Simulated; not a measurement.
# AuMg2Si2, a composed functional: a self-consistent calculation at fixed positions

Program: an electronic-structure code (development build), plane waves with its own PAW datasets. The cell is a known structure type with other elements put in, at an estimated volume. It was generated, and needn't be a real material.

## Input

Lengths are in Å, energies in eV and positions fractional. Keys for the starting density, mixing and convergence are left out.

```yaml
crystal:
  lattice:
    - [0.0, 4.29632, 0.0]
    - [4.29632, 0.0, 0.0]
    - [2.14816, 2.14816, -5.123247]
  atoms:
    - { symbol: Au, position: [0.0, 0.0, 0.0] }
    - { symbol: Mg, position: [0.75, 0.25, 0.5] }
    - { symbol: Mg, position: [0.25, 0.75, 0.5] }
    - { symbol: Si, position: [0.388, 0.388, 0.224] }
    - { symbol: Si, position: [0.612, 0.612, 0.776] }
kpoints:
  mp_grid: { grid: [5, 5, 4], shift: [0.0, 0.0, 0.5] }
magnetization:
  spin_polarized: false
scf:
  occupations: { method: gaussian, width: 0.074 }
  lower_state_search: "off"
hamiltonian:
  pseudopotentials: { kind: paw }
  xc: { exchange: { pbe: 0.55, rpw86: 0.45 }, correlation: lda }
basis:
  ecutwfc: 420
```

## Result

- Free energy: -18468.9752 eV per cell, -3693.7950 eV per atom (its zero depends on the PAW datasets)
- Energy extrapolated to zero smearing: -18468.9736 eV per cell
- Valence electrons: 47
- k-points at the start of the run: 30
- Spin: not polarised

Electrons near each atom are the smooth valence density's integral over a sphere (radii in Å: Au 1.40, Mg 1.40, Si 1.40). The spheres may overlap, only waves up to 11 Å⁻¹ are summed, and the values aren't ionic charges.

| Atom | Electrons |
|---|---|
| Au 1 | 17.70 |
| Mg 2 | 9.18 |
| Mg 3 | 9.18 |
| Si 4 | 3.46 |
| Si 5 | 3.46 |

Long-wave Fourier components of the smooth valence density, as its integral over the cell times exp(-iG·r), in electrons:

| h k l | d, Å | Re | Im |
|---|---|---|---|
| 0 0 1 | 5.123 | -0.39 | 0.00 |
| 0 1 0 | 3.962 | 11.3 | 0.00 |
| 0 1 1 | 3.962 | 11.2 | 0.00 |
| 1 0 0 | 3.962 | 11.3 | 0.00 |
| 1 0 1 | 3.962 | 11.2 | 0.00 |
| 0 1 2 | 2.674 | 11.4 | 0.00 |
| 0 1 -1 | 2.674 | 11.4 | 0.00 |
| 1 0 2 | 2.674 | 11.4 | 0.00 |
| 1 0 -1 | 2.674 | 11.4 | 0.00 |
| 1 1 0 | 2.613 | 23.8 | 0.00 |
| 1 1 2 | 2.613 | 23.8 | 0.00 |
| 1 -1 1 | 2.613 | 23.8 | 0.00 |
| 1 -1 -1 | 2.613 | 23.8 | 0.00 |
| 0 0 2 | 2.562 | 22.1 | 0.00 |

This state isn't known to be the ground state.
